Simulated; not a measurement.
# La2Ti2Ge6, PBE with spin-orbit coupling: a self-consistent calculation at fixed positions

Program: an electronic-structure code (development build), plane waves with its own PAW datasets. The cell is a known structure type with other elements put in, at an estimated volume. It was generated, and needn't be a real material.

## Input

Lengths are in Å, energies in eV and positions fractional. Keys for the starting density, mixing and convergence are left out.

```yaml
crystal:
  lattice:
    - [3.136337, 5.432291, 0.0]
    - [-3.136337, 5.432291, 0.0]
    - [0.0, 0.0, 5.83321]
  atoms:
    - { symbol: La, position: [0.3333, 0.3334, 0.75] }
    - { symbol: La, position: [0.6666, 0.6667, 0.25] }
    - { symbol: Ti, position: [0.0, 0.0, 0.0] }
    - { symbol: Ti, position: [0.0, 0.0, 0.5] }
    - { symbol: Ge, position: [0.19335, 0.19335, 0.25] }
    - { symbol: Ge, position: [0.80665, 0.3867, 0.75] }
    - { symbol: Ge, position: [0.6133, 0.19335, 0.25] }
    - { symbol: Ge, position: [0.80665, 0.80665, 0.75] }
    - { symbol: Ge, position: [0.19335, 0.6133, 0.25] }
    - { symbol: Ge, position: [0.3867, 0.80665, 0.75] }
kpoints:
  mp_grid: { grid: [4, 4, 3], shift: [0.0, 0.0, 0.0] }
magnetization:
  noncollinear: true
  spin_orbit: true
scf:
  occupations: { method: methfessel_paxton, width: 0.0246 }
hamiltonian:
  pseudopotentials: { kind: paw_fr }
  xc: pbe
basis:
  ecutwfc: 420
```

## Result

- Free energy: -43287.8370 eV per cell, -4328.7837 eV per atom (its zero depends on the PAW datasets)
- Energy extrapolated to zero smearing: -43287.8367 eV per cell
- Valence electrons: 130
- k-points at the start of the run: 14
- Spin: spinor wavefunctions, with every site's spin moment under 0.01 μB

Electrons near each atom are the smooth valence density's integral over a sphere (radii in Å: La 1.40, Ti 1.40, Ge 1.40). The spheres may overlap, only waves up to 11 Å⁻¹ are summed, and the values aren't ionic charges.

| Atom | Electrons |
|---|---|
| La 1 | 8.28 |
| La 2 | 8.28 |
| Ti 3 | 11.21 |
| Ti 4 | 11.21 |
| Ge 5 | 13.09 |
| Ge 6 | 13.10 |
| Ge 7 | 13.10 |
| Ge 8 | 13.09 |
| Ge 9 | 13.10 |
| Ge 10 | 13.10 |

Long-wave Fourier components of the smooth valence density, as its integral over the cell times exp(-iG·r), in electrons:

| h k l | d, Å | Re | Im |
|---|---|---|---|
| 0 1 0 | 5.432 | 11.0 | 0.00 |
| 1 0 0 | 5.432 | 11.0 | 0.00 |
| 1 1 0 | 5.432 | 11.0 | 0.00 |
| 0 1 1 | 3.975 | -16.8 | 0.00 |
| 0 1 -1 | 3.975 | 16.8 | 0.00 |
| 1 0 1 | 3.975 | -16.8 | 0.00 |
| 1 0 -1 | 3.975 | 16.8 | 0.00 |
| 1 1 1 | 3.975 | 16.8 | 0.00 |
| 1 1 -1 | 3.975 | -16.8 | 0.00 |
| 1 -1 0 | 3.136 | 8.63 | 0.01 |
| 1 2 0 | 3.136 | 8.63 | 0.00 |
| 2 1 0 | 3.136 | 8.63 | 0.00 |
| 0 0 2 | 2.917 | -50.2 | 0.00 |
| 0 2 0 | 2.716 | -14.7 | 0.00 |

This state isn't known to be the ground state.
